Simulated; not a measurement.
# NbCo2Sn, r2SCAN +U: a self-consistent calculation at fixed positions

Program: an electronic-structure code (development build), plane waves with its own PAW datasets. The cell is a known structure type with other elements put in, at an estimated volume. It was generated, and needn't be a real material.

## Input

Lengths are in Å, energies in eV and positions fractional. Keys for the starting density, mixing and convergence are left out.

```yaml
crystal:
  lattice:
    - [0.0, 3.103576, 3.103576]
    - [3.103576, 0.0, 3.103576]
    - [3.103576, 3.103576, 0.0]
  atoms:
    - { symbol: Nb, position: [0.5, 0.5, 0.5] }
    - { symbol: Co, position: [0.75, 0.75, 0.75] }
    - { symbol: Sn, position: [0.0, 0.0, 0.0] }
    - { symbol: Co, position: [0.25, 0.25, 0.25] }
kpoints:
  mp_grid: { grid: [5, 5, 5], shift: [0.0, 0.0, 0.0] }
magnetization:
  spin_polarized: false
scf:
  occupations: { method: fermi_dirac }
  lower_state_search: "off"
hamiltonian:
  pseudopotentials: { kind: paw }
  xc: r2scan
  hubbard:
    projectors: all-electron-ortho-atomic
    sites: [{ species: Co, l: d, u_eff: 5.61 }]
basis:
  ecutwfc: 500
```

## Result

- Free energy: -20856.6037 eV per cell, -5214.1509 eV per atom (its zero depends on the PAW datasets)
- Energy extrapolated to zero smearing: -20856.5178 eV per cell
- Valence electrons: 61
- k-points at the start of the run: 10
- Spin: not polarised

Electrons near each atom are the smooth valence density's integral over a sphere (radii in Å: Nb 1.40, Co 1.39, Sn 1.40). The spheres may overlap, only waves up to 11 Å⁻¹ are summed, and the values aren't ionic charges.

| Atom | Electrons |
|---|---|
| Nb 1 | 11.11 |
| Co 2 | 17.00 |
| Sn 3 | 12.36 |
| Co 4 | 17.00 |

Eigenvalues of the Hubbard occupation matrices (for one spin):

- Co 2 3d: 0.82 0.82 0.82 0.82 0.82
- Co 4 3d: 0.82 0.82 0.82 0.82 0.82

Long-wave Fourier components of the smooth valence density, as its integral over the cell times exp(-iG·r), in electrons:

| h k l | d, Å | Re | Im |
|---|---|---|---|
| 0 0 1 | 3.584 | 1.36 | 0.00 |
| 0 1 0 | 3.584 | 1.36 | 0.00 |
| 1 0 0 | 3.584 | 1.36 | 0.00 |
| 1 1 1 | 3.584 | 1.36 | 0.00 |
| 0 1 1 | 3.104 | -10.6 | 0.00 |
| 1 0 1 | 3.104 | -10.6 | 0.00 |
| 1 1 0 | 3.104 | -10.6 | 0.00 |
| 0 1 -1 | 2.195 | 31.0 | 0.00 |
| 1 0 -1 | 2.195 | 31.0 | 0.00 |
| 1 1 2 | 2.195 | 31.0 | 0.00 |
| 1 2 1 | 2.195 | 31.0 | 0.00 |
| 1 -1 0 | 2.195 | 31.0 | 0.00 |
| 2 1 1 | 2.195 | 31.0 | 0.00 |
| 0 1 2 | 1.871 | 1.57 | 0.00 |

A later search on this cell and these settings reached a state 46 meV per atom lower, so the state above isn't the ground state.
